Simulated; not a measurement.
# Cs2HgNbF6, PBE0: a self-consistent calculation at fixed positions

Program: an electronic-structure code (development build), plane waves with its own PAW datasets. The cell is a known structure type with other elements put in, then strained and with its atoms displaced. It was generated, and needn't be a real material.

## Input

Lengths are in Å, energies in eV and positions fractional. Keys for the starting density, mixing and convergence are left out.

```yaml
crystal:
  lattice:
    - [-0.000928, 4.459433, 4.418507]
    - [4.354143, 0.006517, 4.411062]
    - [4.363332, 4.461178, -0.002673]
  atoms:
    - { symbol: Cs, position: [0.25902, 0.258688, 0.223268] }
    - { symbol: Cs, position: [0.782307, 0.744368, 0.746779] }
    - { symbol: Hg, position: [0.933862, 0.006445, 0.041834] }
    - { symbol: Nb, position: [0.469248, 0.521274, 0.487965] }
    - { symbol: F, position: [0.805983, 0.191708, 0.243949] }
    - { symbol: F, position: [0.2102, 0.781759, 0.225624] }
    - { symbol: F, position: [0.212161, 0.79507, 0.753483] }
    - { symbol: F, position: [0.795923, 0.214813, 0.783506] }
    - { symbol: F, position: [0.225294, 0.261343, 0.758134] }
    - { symbol: F, position: [0.780299, 0.721808, 0.257021] }
kpoints:
  mp_grid: { grid: [2, 2, 2], shift: [0, 0, 0] }
magnetization:
  spin_polarized: false
scf:
  occupations: { method: fermi_dirac }
hamiltonian:
  pseudopotentials: { kind: paw }
  xc: pbe0
basis:
  ecutwfc: 420
```

## Result

The hybrid ran on the mesh above. Its free energy and density were then corrected to a 4×4×4 mesh, by adding the change that a PBE run showed between the two meshes.

- Free energy: -34563.3469 eV per cell, -3456.3347 eV per atom (its zero depends on the PAW datasets)
- Valence electrons: 93
- k-points at the start of the run: 8
- Spin: not polarised

Electrons near each atom are the smooth valence density's integral over a sphere (radii in Å: Cs 1.40, Hg 1.40, Nb 1.40, F 0.96). The spheres may overlap, only waves up to 11 Å⁻¹ are summed, and the values aren't ionic charges.

| Atom | Electrons |
|---|---|
| Cs 1 | 6.72 |
| Cs 2 | 6.72 |
| Hg 3 | 19.96 |
| Nb 4 | 11.00 |
| F 5 | 6.97 |
| F 6 | 6.77 |
| F 7 | 6.74 |
| F 8 | 6.89 |
| F 9 | 6.73 |
| F 10 | 6.81 |

Long-wave Fourier components of the smooth valence density, as its integral over the cell times exp(-iG·r), in electrons:

| h k l | d, Å | Re | Im |
|---|---|---|---|
| 0 0 1 | 5.098 | 9.79 | -4.95 |
| 1 0 0 | 5.095 | 15.8 | 4.22 |
| 1 1 1 | 5.093 | 9.92 | 0.44 |
| 0 1 0 | 5.084 | 11.5 | 0.81 |
| 1 0 1 | 4.457 | 27.4 | 4.37 |
| 1 1 0 | 4.416 | 26.3 | 6.98 |
| 0 1 1 | 4.359 | 27.1 | -6.79 |
| 2 1 1 | 3.139 | 14.4 | 7.92 |
| 0 1 -1 | 3.135 | 15.2 | -0.48 |
| 1 1 2 | 3.119 | 15.8 | -0.14 |
| 1 -1 0 | 3.114 | 16.1 | 7.61 |
| 1 0 -1 | 3.106 | 12.7 | 7.92 |
| 1 2 1 | 3.099 | 15.8 | -0.49 |
| 2 1 2 | 2.682 | 0.12 | 1.07 |

This state isn't known to be the ground state.
